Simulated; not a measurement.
# Li2Ga4OsPd, PBE: a self-consistent calculation at fixed positions

Program: an electronic-structure code (development build), plane waves with its own PAW datasets. The cell is a crystal's, with a point defect. It was generated, and needn't be a real material.

## Input

Lengths are in Å, energies in eV and positions fractional. Keys for the starting density, mixing and convergence are left out.

```yaml
crystal:
  lattice:
    - [-2.893278, 0.121384, 3.015272]
    - [2.886495, 0.0516, 3.008489]
    - [-0.069785, 5.889024, 0.172984]
  atoms:
    - { symbol: Li, position: [0.030442, 0.989021, 0.997895] }
    - { symbol: Li, position: [0.499808, 0.524031, 0.499132] }
    - { symbol: Ga, position: [0.00203, 0.535841, 0.223527] }
    - { symbol: Ga, position: [0.468525, 0.024599, 0.758755] }
    - { symbol: Ga, position: [0.001189, 0.492016, 0.741054] }
    - { symbol: Ga, position: [0.504199, 0.979762, 0.27059] }
    - { symbol: Os, position: [0.99523, 0.999458, 0.519602] }
    - { symbol: Pd, position: [0.467356, 0.518492, 0.025245] }
kpoints:
  mp_grid: { grid: [4, 4, 3], shift: [0.0, 0.0, 0.0] }
magnetization:
  spin_polarized: false
scf:
  occupations: { method: fermi_dirac }
  lower_state_search: "off"
hamiltonian:
  pseudopotentials: { kind: paw }
  xc: pbe
basis:
  ecutwfc: 420
```

## Result

- Free energy: -33900.0181 eV per cell, -4237.5023 eV per atom (its zero depends on the PAW datasets)
- Energy extrapolated to zero smearing: -33899.9632 eV per cell
- Valence electrons: 92
- k-points at the start of the run: 26
- Spin: not polarised

Electrons near each atom are the smooth valence density's integral over a sphere (radii in Å: Li 1.40, Ga 1.40, Os 1.40, Pd 1.40). The spheres may overlap, only waves up to 11 Å⁻¹ are summed, and the values aren't ionic charges.

| Atom | Electrons |
|---|---|
| Li 1 | 3.47 |
| Li 2 | 3.41 |
| Ga 3 | 12.55 |
| Ga 4 | 12.43 |
| Ga 5 | 12.46 |
| Ga 6 | 12.43 |
| Os 7 | 15.19 |
| Pd 8 | 17.82 |

Long-wave Fourier components of the smooth valence density, as its integral over the cell times exp(-iG·r), in electrons:

| h k l | d, Å | Re | Im |
|---|---|---|---|
| 0 0 1 | 5.880 | 2.50 | -0.58 |
| 1 0 0 | 4.170 | -1.86 | -5.02 |
| 0 1 0 | 4.165 | -2.13 | 3.76 |
| 1 0 1 | 3.498 | -15.4 | 0.12 |
| 0 1 1 | 3.436 | -15.0 | 4.46 |
| 0 1 -1 | 3.362 | -25.8 | -1.61 |
| 1 0 -1 | 3.313 | -18.0 | -6.89 |
| 1 1 0 | 3.008 | -11.5 | 1.28 |
| 0 0 2 | 2.940 | -11.7 | -6.40 |
| 1 -1 0 | 2.889 | -11.6 | 0.53 |
| 1 1 1 | 2.743 | 4.17 | 0.08 |
| 1 -1 1 | 2.618 | 4.09 | 1.19 |
| 1 1 -1 | 2.617 | 0.21 | 2.22 |
| 1 -1 -1 | 2.569 | -0.76 | 2.14 |

This state isn't known to be the ground state.
